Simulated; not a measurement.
# HoCl2, BLYP: a self-consistent calculation at fixed positions

Program: an electronic-structure code (development build), plane waves with its own PAW datasets. The system is an isolated atom, molecule or cluster in a periodic box.

## Input

Lengths are in Å, energies in eV and positions fractional. Keys for the starting density, mixing and convergence are left out.

```yaml
crystal:
  lattice:
    - [14.827486, 0.0, 0.0]
    - [0.0, 14.827486, 0.0]
    - [0.0, 0.0, 14.827486]
  atoms:
    - { symbol: Ho, position: [0.5, 0.5, 0.5] }
    - { symbol: Cl, position: [0.65028348, 0.5, 0.604256237] }
    - { symbol: Cl, position: [0.34971652, 0.5, 0.604256237] }
kpoints:
  mp_grid: { grid: [1, 1, 1], shift: [0.0, 0.0, 0.0] }
magnetization:
  spin_polarized: false
scf:
  occupations: { method: fermi_dirac }
  lower_state_search: "off"
hamiltonian:
  pseudopotentials: { kind: paw }
  xc: blyp
basis:
  ecutwfc: 420
```

## Result

- Free energy: -13512.9642 eV per cell, -4504.3214 eV per atom (its zero depends on the PAW datasets)
- Energy extrapolated to zero smearing: -13512.5992 eV per cell
- Valence electrons: 35
- k-points at the start of the run: 1
- Spin: not polarised

Electrons near each atom are the smooth valence density's integral over a sphere (radii in Å: Ho 1.40, Cl 1.28). The spheres may overlap, only waves up to 11 Å⁻¹ are summed, and the values aren't ionic charges.

| Atom | Electrons |
|---|---|
| Ho 1 | 18.87 |
| Cl 2 | 6.14 |
| Cl 3 | 6.14 |

Long-wave Fourier components of the smooth valence density, as its integral over the cell times exp(-iG·r), in electrons:

| h k l | d, Å | Re | Im |
|---|---|---|---|
| 0 0 1 | 14.828 | -31.2 | 8.90 |
| 0 1 0 | 14.828 | -34.2 | 0.00 |
| 1 0 0 | 14.828 | -28.1 | 0.00 |
| 0 1 1 | 10.485 | 30.5 | -8.60 |
| 0 1 -1 | 10.485 | 30.5 | 8.60 |
| 1 0 1 | 10.485 | 25.8 | -5.12 |
| 1 0 -1 | 10.485 | 25.8 | 5.12 |
| 1 1 0 | 10.485 | 27.5 | 0.00 |
| 1 -1 0 | 10.485 | 27.5 | 0.00 |
| 1 1 1 | 8.561 | -25.3 | 4.94 |
| 1 1 -1 | 8.561 | -25.3 | -4.94 |
| 1 -1 1 | 8.561 | -25.3 | 4.94 |
| 1 -1 -1 | 8.561 | -25.3 | -4.94 |
| 0 0 2 | 7.414 | 22.1 | -12.8 |

This state isn't known to be the ground state.
